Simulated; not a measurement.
# FeF6Rb2K, LDA +U: a self-consistent calculation at fixed positions

Program: an electronic-structure code (development build), plane waves with its own PAW datasets. The cell is strained, with displaced atoms. It was generated, and needn't be a real material.

## Input

Lengths are in Å, energies in eV and positions fractional. Keys for the starting density, mixing and convergence are left out.

```yaml
crystal:
  lattice:
    - [-0.226172, 4.624991, 4.64607]
    - [4.297936, 0.090619, 4.329279]
    - [4.307619, 4.317883, 0.080936]
  atoms:
    - { symbol: Fe, position: [0.998839, 0.993537, 0.001115] }
    - { symbol: F, position: [0.773738, 0.229424, 0.222366] }
    - { symbol: F, position: [0.21513, 0.782673, 0.203917] }
    - { symbol: F, position: [0.205177, 0.792684, 0.787518] }
    - { symbol: F, position: [0.784268, 0.235401, 0.779327] }
    - { symbol: F, position: [0.211733, 0.214025, 0.79244] }
    - { symbol: F, position: [0.778207, 0.812316, 0.189896] }
    - { symbol: Rb, position: [0.258534, 0.234285, 0.255217] }
    - { symbol: Rb, position: [0.749144, 0.746888, 0.752119] }
    - { symbol: K, position: [0.502939, 0.489005, 0.502468] }
kpoints:
  mp_grid: { grid: [4, 4, 4], shift: [0.5, 0.0, 0.5] }
magnetization:
  spin_polarized: true
scf:
  occupations: { method: fermi_dirac }
hamiltonian:
  pseudopotentials: { kind: paw }
  xc: lda
  hubbard:
    projectors: all-electron-ortho-atomic
    sites: [{ species: Fe, l: d, u_eff: 1.7 }]
    double_counting: amf
basis:
  ecutwfc: 420
```

## Result

- Free energy: -17029.3654 eV per cell, -1702.9365 eV per atom (its zero depends on the PAW datasets)
- Energy extrapolated to zero smearing: -17029.3637 eV per cell
- Valence electrons: 85
- k-points at the start of the run: 32
- Spin: collinear
- Total spin moment of the cell: about 1.0 μB

Electrons near each atom are the smooth valence density's integral over a sphere (radii in Å: Fe 1.40, F 0.96, Rb 1.40, K 1.40). The spheres may overlap, only waves up to 11 Å⁻¹ are summed, and the values aren't ionic charges. The spin moments are the program's own, from other spheres that don't overlap.

| Atom | Electrons | Spin moment, μB |
|---|---|---|
| Fe 1 | 16.81 | 0.81 |
| F 2 | 6.66 | 0.00 |
| F 3 | 6.68 | 0.01 |
| F 4 | 6.69 | 0.01 |
| F 5 | 6.67 | 0.01 |
| F 6 | 6.67 | 0.01 |
| F 7 | 6.70 | 0.01 |
| Rb 8 | 7.42 | 0.00 |
| Rb 9 | 7.43 | 0.00 |
| K 10 | 7.91 | 0.00 |

Eigenvalues of the Hubbard occupation matrices (spin up; spin down):

- Fe 1 3d: 0.27 0.28 0.99 1.00 1.00; 0.12 0.25 0.27 0.99 1.00

Long-wave Fourier components of the smooth valence density, as its integral over the cell times exp(-iG·r), in electrons:

| h k l | d, Å | Re | Im |
|---|---|---|---|
| 1 0 0 | 5.441 | 14.8 | 0.55 |
| 1 1 1 | 5.085 | 15.6 | 0.18 |
| 0 0 1 | 4.963 | 16.4 | 0.33 |
| 0 1 0 | 4.949 | 15.6 | -0.58 |
| 1 1 0 | 4.430 | 22.1 | 0.36 |
| 1 0 1 | 4.409 | 21.6 | 1.27 |
| 0 1 1 | 4.408 | 21.5 | 1.13 |
| 2 1 1 | 3.272 | 17.3 | 0.53 |
| 1 0 -1 | 3.205 | 17.1 | -1.21 |
| 1 -1 0 | 3.191 | 16.1 | -2.34 |
| 1 2 1 | 3.049 | 15.9 | 3.24 |
| 1 1 2 | 3.049 | 16.1 | 1.23 |
| 0 1 -1 | 2.997 | 16.6 | 3.56 |
| 2 1 0 | 2.788 | 4.52 | 0.59 |

This state isn't known to be the ground state.
